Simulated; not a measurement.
# O6EuTa2, LDA +U: a self-consistent calculation at fixed positions

Program: an electronic-structure code (development build), plane waves with its own PAW datasets. The cell matches entry 4031495 of the Crystallography Open Database, at 1.000 times its volume per atom.

## Input

Lengths are in Å, energies in eV and positions fractional. Keys for the starting density, mixing and convergence are left out.

```yaml
crystal:
  lattice:
    - [3.877808, 0.0, 0.0]
    - [0.0, 3.877808, 0.0]
    - [0.0, 0.0, 7.797423]
  atoms:
    - { symbol: O, position: [0.0, 0.5, 0.221] }
    - { symbol: O, position: [0.0, 0.5, 0.779] }
    - { symbol: O, position: [0.5, 0.5, 0.5] }
    - { symbol: O, position: [0.5, 0.5, 0.0] }
    - { symbol: Eu, position: [0.0, 0.0, 0.0], spin: 7.0 }
    - { symbol: O, position: [0.5, 0.0, 0.224] }
    - { symbol: O, position: [0.5, 0.0, 0.776] }
    - { symbol: Ta, position: [0.5, 0.5, 0.2595] }
    - { symbol: Ta, position: [0.5, 0.5, 0.7405] }
kpoints:
  mp_grid: { grid: [5, 5, 3], shift: [0.0, 0.0, 0.0] }
magnetization:
  spin_polarized: true
scf:
  occupations: { method: fermi_dirac }
hamiltonian:
  pseudopotentials: { kind: paw }
  xc: lda
  hubbard:
    projectors: all-electron-ortho-atomic
    sites:
      - { species: Eu, l: f, u_eff: 4.45 }
      - { species: O, l: p, u_eff: 0.0 }
    v: [{ species: [Eu, O], l: [f, p], v: 1.31, r_cut: 3.113 }]
basis:
  ecutwfc: 420
```

## Result

- Free energy: -31274.5555 eV per cell, -3474.9506 eV per atom (its zero depends on the PAW datasets)
- Energy extrapolated to zero smearing: -31274.5337 eV per cell
- Valence electrons: 79
- k-points at the start of the run: 18
- Spin: collinear
- Total spin moment of the cell: about 6.9 μB

Electrons near each atom are the smooth valence density's integral over a sphere (radii in Å: O 0.95, Eu 1.40, Ta 1.40). The spheres may overlap, only waves up to 11 Å⁻¹ are summed, and the values aren't ionic charges. The spin moments are the program's own, from other spheres that don't overlap.

| Atom | Electrons | Spin moment, μB |
|---|---|---|
| O 1 | 5.81 | -0.01 |
| O 2 | 5.81 | -0.01 |
| O 3 | 5.84 | 0.00 |
| O 4 | 5.80 | -0.01 |
| Eu 5 | 14.90 | 6.65 |
| O 6 | 5.81 | -0.01 |
| O 7 | 5.81 | -0.01 |
| Ta 8 | 12.20 | 0.00 |
| Ta 9 | 12.20 | 0.00 |

Long-wave Fourier components of the smooth valence density, as its integral over the cell times exp(-iG·r), in electrons:

| h k l | d, Å | Re | Im |
|---|---|---|---|
| 0 0 1 | 7.797 | 17.9 | 0.00 |
| 0 0 2 | 3.899 | -13.4 | 0.00 |
| 0 1 0 | 3.878 | -14.7 | 0.00 |
| 1 0 0 | 3.878 | -14.7 | 0.00 |
| 0 1 1 | 3.472 | 11.6 | 0.00 |
| 0 1 -1 | 3.472 | 11.6 | 0.00 |
| 1 0 1 | 3.472 | 12.0 | 0.00 |
| 1 0 -1 | 3.472 | 12.0 | 0.00 |
| 0 1 2 | 2.749 | 12.0 | 0.00 |
| 0 1 -2 | 2.749 | 12.0 | 0.00 |
| 1 0 2 | 2.749 | 12.2 | 0.00 |
| 1 0 -2 | 2.749 | 12.2 | 0.00 |
| 1 1 0 | 2.742 | 12.1 | 0.00 |
| 1 -1 0 | 2.742 | 12.1 | 0.00 |

This state isn't known to be the ground state.
